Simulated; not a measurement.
# Er4F12, PBE: a self-consistent calculation at fixed positions

Program: an electronic-structure code (development build), plane waves with its own PAW datasets. The cell is strained, with displaced atoms. It was generated, and needn't be a real material.

## Input

Lengths are in Å, energies in eV and positions fractional. Keys for the starting density, mixing and convergence are left out.

```yaml
crystal:
  lattice:
    - [6.261738, 0.021457, -0.012353]
    - [0.023126, 6.766795, 0.011172]
    - [-0.008516, 0.007146, 4.345056]
  atoms:
    - { symbol: Er, position: [0.358944, 0.2608, 0.028931] }
    - { symbol: Er, position: [0.131365, 0.747093, 0.587165] }
    - { symbol: Er, position: [0.865329, 0.250852, 0.465796] }
    - { symbol: Er, position: [0.616879, 0.758711, 0.915664] }
    - { symbol: F, position: [0.537352, 0.266679, 0.556767] }
    - { symbol: F, position: [0.978388, 0.736722, 0.109803] }
    - { symbol: F, position: [0.027465, 0.270102, 0.886136] }
    - { symbol: F, position: [0.520442, 0.753073, 0.396177] }
    - { symbol: F, position: [0.159752, 0.079596, 0.334175] }
    - { symbol: F, position: [0.357856, 0.925203, 0.88569] }
    - { symbol: F, position: [0.647865, 0.475952, 0.079471] }
    - { symbol: F, position: [0.834939, 0.558048, 0.636066] }
    - { symbol: F, position: [0.835986, 0.939392, 0.557219] }
    - { symbol: F, position: [0.694878, 0.072196, 0.157231] }
    - { symbol: F, position: [0.323917, 0.55024, 0.90228] }
    - { symbol: F, position: [0.160803, 0.458844, 0.373421] }
kpoints:
  mp_grid: { grid: [3, 3, 4], shift: [0.5, 0.5, 0.0] }
magnetization:
  spin_polarized: false
scf:
  occupations: { method: fermi_dirac }
  lower_state_search: "off"
hamiltonian:
  pseudopotentials: { kind: paw }
  xc: pbe
basis:
  ecutwfc: 420
```

## Result

- Free energy: -58066.3407 eV per cell, -3629.1463 eV per atom (its zero depends on the PAW datasets)
- Energy extrapolated to zero smearing: -58065.0518 eV per cell
- Valence electrons: 172
- k-points at the start of the run: 19
- Spin: not polarised

Electrons near each atom are the smooth valence density's integral over a sphere (radii in Å: Er 1.40, F 0.96). The spheres may overlap, only waves up to 11 Å⁻¹ are summed, and the values aren't ionic charges.

| Atom | Electrons |
|---|---|
| Er 1 | 20.04 |
| Er 2 | 19.94 |
| Er 3 | 20.19 |
| Er 4 | 20.24 |
| F 5 | 6.76 |
| F 6 | 6.72 |
| F 7 | 6.78 |
| F 8 | 6.74 |
| F 9 | 6.76 |
| F 10 | 6.82 |
| F 11 | 6.78 |
| F 12 | 6.77 |
| F 13 | 6.77 |
| F 14 | 6.76 |
| F 15 | 6.81 |
| F 16 | 6.76 |

Long-wave Fourier components of the smooth valence density, as the integral over the cell of the density times exp(-iG·r), in electrons:

| h k l | d, Å | Re | Im |
|---|---|---|---|
| 0 1 0 | 6.767 | -4.41 | 1.25 |
| 1 0 0 | 6.262 | 0.00 | 1.15 |
| 1 1 0 | 4.612 | -1.44 | 0.40 |
| 1 -1 0 | 4.580 | 0.83 | 6.52 |
| 0 0 1 | 4.345 | 0.22 | 5.88 |
| 0 1 1 | 3.662 | -24.3 | -2.73 |
| 0 1 -1 | 3.651 | 17.4 | 5.47 |
| 1 0 -1 | 3.576 | -40.0 | -7.88 |
| 1 0 1 | 3.563 | -36.7 | -10.6 |
| 0 2 0 | 3.383 | -50.4 | 1.80 |
| 1 1 -1 | 3.163 | -36.3 | -1.90 |
| 1 1 1 | 3.161 | -28.0 | -3.08 |
| 1 -1 -1 | 3.160 | 31.5 | 4.25 |
| 1 -1 1 | 3.144 | 34.6 | -4.83 |

This state isn't known to be the ground state. Spin polarisation was switched off, and a magnetic state may lie much lower.
